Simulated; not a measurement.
# BeP, a composed functional: a self-consistent calculation at fixed positions

Program: an electronic-structure code (development build), plane waves with its own PAW datasets. The cell is a known structure type with other elements put in, at an estimated volume. It was generated, and needn't be a real material.

## Input

Lengths are in Å, energies in eV and positions fractional. Keys for the starting density, mixing and convergence are left out.

```yaml
crystal:
  lattice:
    - [0.0, 2.51882, 2.51882]
    - [2.51882, 0.0, 2.51882]
    - [2.51882, 2.51882, 0.0]
  atoms:
    - { symbol: Be, position: [0.0, 0.0, 0.0] }
    - { symbol: P, position: [0.25, 0.25, 0.25] }
kpoints:
  mp_grid: { grid: [6, 6, 6], shift: [0.0, 0.0, 0.0] }
magnetization:
  spin_polarized: false
scf:
  occupations: { method: gaussian, width: 0.0876 }
  lower_state_search: "off"
hamiltonian:
  pseudopotentials: { kind: paw }
  xc:
    exchange: { pbe: { weight: 1.0, kappa: 0.519, mu: 0.1797 } }
    correlation: lyp
basis:
  ecutwfc: 420
```

## Result

- Free energy: -837.9078 eV per cell, -418.9539 eV per atom (its zero depends on the PAW datasets)
- Energy extrapolated to zero smearing: -837.9034 eV per cell
- Valence electrons: 7
- k-points at the start of the run: 16
- Spin: not polarised

Electrons near each atom are the smooth valence density's integral over a sphere (radii in Å: Be 1.31, P 1.39). The spheres may overlap, only waves up to 11 Å⁻¹ are summed, and the values aren't ionic charges.

| Atom | Electrons |
|---|---|
| Be 1 | 2.20 |
| P 2 | 4.51 |

Long-wave Fourier components of the smooth valence density, as its integral over the cell times exp(-iG·r), in electrons:

| h k l | d, Å | Re | Im |
|---|---|---|---|
| 0 0 1 | 2.909 | 0.54 | -1.66 |
| 0 1 0 | 2.909 | 0.54 | -1.66 |
| 1 0 0 | 2.909 | 0.54 | -1.66 |
| 1 1 1 | 2.909 | 0.54 | 1.66 |
| 0 1 1 | 2.519 | -0.77 | 0.00 |
| 1 0 1 | 2.519 | -0.77 | 0.00 |
| 1 1 0 | 2.519 | -0.77 | 0.00 |
| 0 1 -1 | 1.781 | 0.05 | 0.00 |
| 1 0 -1 | 1.781 | 0.05 | 0.00 |
| 1 1 2 | 1.781 | 0.05 | 0.00 |
| 1 2 1 | 1.781 | 0.05 | 0.00 |
| 1 -1 0 | 1.781 | 0.05 | 0.00 |
| 2 1 1 | 1.781 | 0.05 | 0.00 |
| 0 1 2 | 1.519 | -0.10 | -0.19 |

This state isn't known to be the ground state.
